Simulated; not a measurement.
# Rb2OsBr6, PBE: a self-consistent calculation at fixed positions

Program: an electronic-structure code (development build), plane waves with its own PAW datasets. The cell is a slab in vacuum. It was generated, and needn't be a real material.

## Input

Lengths are in Å, energies in eV and positions fractional. Keys for the starting density, mixing and convergence are left out.

```yaml
crystal:
  lattice:
    - [7.409043, 0.0, 0.0]
    - [0.05966, 7.245424, 0.0]
    - [0.0, 0.0, 16.687472]
  atoms:
    - { symbol: Rb, position: [0.874966, 0.653475, 0.241624] }
    - { symbol: Rb, position: [0.387842, 0.129026, 0.242851] }
    - { symbol: Os, position: [0.892979, 0.079866, 0.066529] }
    - { symbol: Br, position: [0.628656, 0.382925, 0.064202] }
    - { symbol: Br, position: [0.892753, 0.155269, 0.21598] }
    - { symbol: Br, position: [0.125841, 0.880563, 0.084581] }
    - { symbol: Br, position: [0.405047, 0.618065, 0.244854] }
    - { symbol: Br, position: [0.089507, 0.405396, 0.066029] }
    - { symbol: Br, position: [0.6455, 0.898137, 0.069302] }
kpoints:
  mp_grid: { grid: [3, 3, 1], shift: [0.5, 0.5, 0.0] }
magnetization:
  spin_polarized: false
scf:
  occupations: { method: fermi_dirac }
  lower_state_search: "off"
hamiltonian:
  pseudopotentials: { kind: paw }
  xc: pbe
basis:
  ecutwfc: 420
```

## Result

- Free energy: -34622.8644 eV per cell, -3846.9849 eV per atom (its zero depends on the PAW datasets)
- Energy extrapolated to zero smearing: -34622.7449 eV per cell
- Valence electrons: 76
- k-points at the start of the run: 5
- Spin: not polarised

Electrons near each atom are the smooth valence density's integral over a sphere (radii in Å: Rb 1.40, Os 1.40, Br 1.40). The spheres may overlap, only waves up to 11 Å⁻¹ are summed, and the values aren't ionic charges.

| Atom | Electrons |
|---|---|
| Rb 1 | 7.43 |
| Rb 2 | 7.43 |
| Os 3 | 14.75 |
| Br 4 | 5.95 |
| Br 5 | 6.05 |
| Br 6 | 6.22 |
| Br 7 | 6.04 |
| Br 8 | 5.95 |
| Br 9 | 6.19 |

Long-wave Fourier components of the smooth valence density, as its integral over the cell times exp(-iG·r), in electrons:

| h k l | d, Å | Re | Im |
|---|---|---|---|
| 0 0 1 | 16.688 | 41.6 | -48.8 |
| 0 0 2 | 8.344 | -2.25 | -34.9 |
| 1 0 0 | 7.409 | 11.7 | 11.2 |
| 0 1 0 | 7.245 | 11.6 | -6.75 |
| 1 0 1 | 6.771 | 16.4 | 5.95 |
| 1 0 -1 | 6.771 | 7.58 | 14.9 |
| 0 1 1 | 6.646 | 8.97 | -12.2 |
| 0 1 -1 | 6.646 | 13.1 | -2.21 |
| 0 0 3 | 5.562 | 3.13 | -9.83 |
| 1 0 2 | 5.540 | 16.4 | -3.94 |
| 1 0 -2 | 5.540 | 0.10 | 17.6 |
| 0 1 2 | 5.471 | 1.46 | -15.5 |
| 0 1 -2 | 5.471 | 12.5 | 4.71 |
| 1 1 0 | 5.202 | 10.3 | 2.37 |

This state isn't known to be the ground state.
